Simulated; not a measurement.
# Mg2C2O6, r2SCAN: a self-consistent calculation at fixed positions

Program: an electronic-structure code (development build), plane waves with its own PAW datasets. The cell matches entry 9000973 of the Crystallography Open Database, at 0.980 times its volume per atom.

## Input

Lengths are in Å, energies in eV and positions fractional. Keys for the starting density, mixing and convergence are left out.

```yaml
crystal:
  lattice:
    - [2.30512384, 1.33086389, 4.99757999]
    - [-2.30512384, 1.33086389, 4.99757999]
    - [0.0, -2.66172779, 4.99757999]
  atoms:
    - { symbol: Mg, position: [0.0, 0.0, 0.0] }
    - { symbol: Mg, position: [0.5, 0.5, 0.5] }
    - { symbol: C, position: [0.25, 0.25, 0.25] }
    - { symbol: C, position: [0.75, 0.75, 0.75] }
    - { symbol: O, position: [0.5272, 0.9728, 0.25] }
    - { symbol: O, position: [0.25, 0.5272, 0.9728] }
    - { symbol: O, position: [0.9728, 0.25, 0.5272] }
    - { symbol: O, position: [0.4728, 0.0272, 0.75] }
    - { symbol: O, position: [0.75, 0.4728, 0.0272] }
    - { symbol: O, position: [0.0272, 0.75, 0.4728] }
kpoints:
  mp_grid: { grid: [5, 5, 5], shift: [0.0, 0.0, 0.0] }
magnetization:
  spin_polarized: false
scf:
  occupations: { method: fermi_dirac }
  lower_state_search: "off"
hamiltonian:
  pseudopotentials: { kind: paw }
  xc: r2scan
basis:
  ecutwfc: 500
```

## Result

- Free energy: -7774.1434 eV per cell, -777.4143 eV per atom (its zero depends on the PAW datasets)
- Energy extrapolated to zero smearing: -7774.1434 eV per cell
- Valence electrons: 64
- k-points at the start of the run: 19
- Spin: not polarised

Electrons near each atom are the smooth valence density's integral over a sphere (radii in Å: Mg 1.40, C 1.06, O 0.95). The spheres may overlap, only waves up to 11 Å⁻¹ are summed, and the values aren't ionic charges.

| Atom | Electrons |
|---|---|
| Mg 1 | 9.47 |
| Mg 2 | 9.47 |
| C 3 | 6.05 |
| C 4 | 6.05 |
| O 5 | 6.06 |
| O 6 | 6.06 |
| O 7 | 6.06 |
| O 8 | 6.06 |
| O 9 | 6.06 |
| O 10 | 6.06 |

Long-wave Fourier components of the smooth valence density, as its integral over the cell times exp(-iG·r), in electrons:

| h k l | d, Å | Re | Im |
|---|---|---|---|
| 1 0 1 | 3.524 | 4.03 | 0.00 |
| 0 1 1 | 3.524 | 4.03 | 0.00 |
| 1 1 0 | 3.524 | 4.03 | 0.00 |
| 2 1 1 | 2.733 | 22.7 | 0.00 |
| 1 1 2 | 2.733 | 22.7 | 0.00 |
| 1 2 1 | 2.733 | 22.7 | 0.00 |
| 2 2 2 | 2.499 | -13.8 | 0.00 |
| 1 0 -1 | 2.305 | 5.91 | 0.00 |
| 1 -1 0 | 2.305 | 5.91 | 0.00 |
| 0 1 -1 | 2.305 | 5.91 | 0.00 |
| 2 0 1 | 2.093 | -15.1 | 0.00 |
| 0 1 2 | 2.093 | -15.1 | 0.00 |
| 1 0 2 | 2.093 | 15.1 | 0.00 |
| 2 1 0 | 2.093 | 15.1 | 0.00 |

This state isn't known to be the ground state.
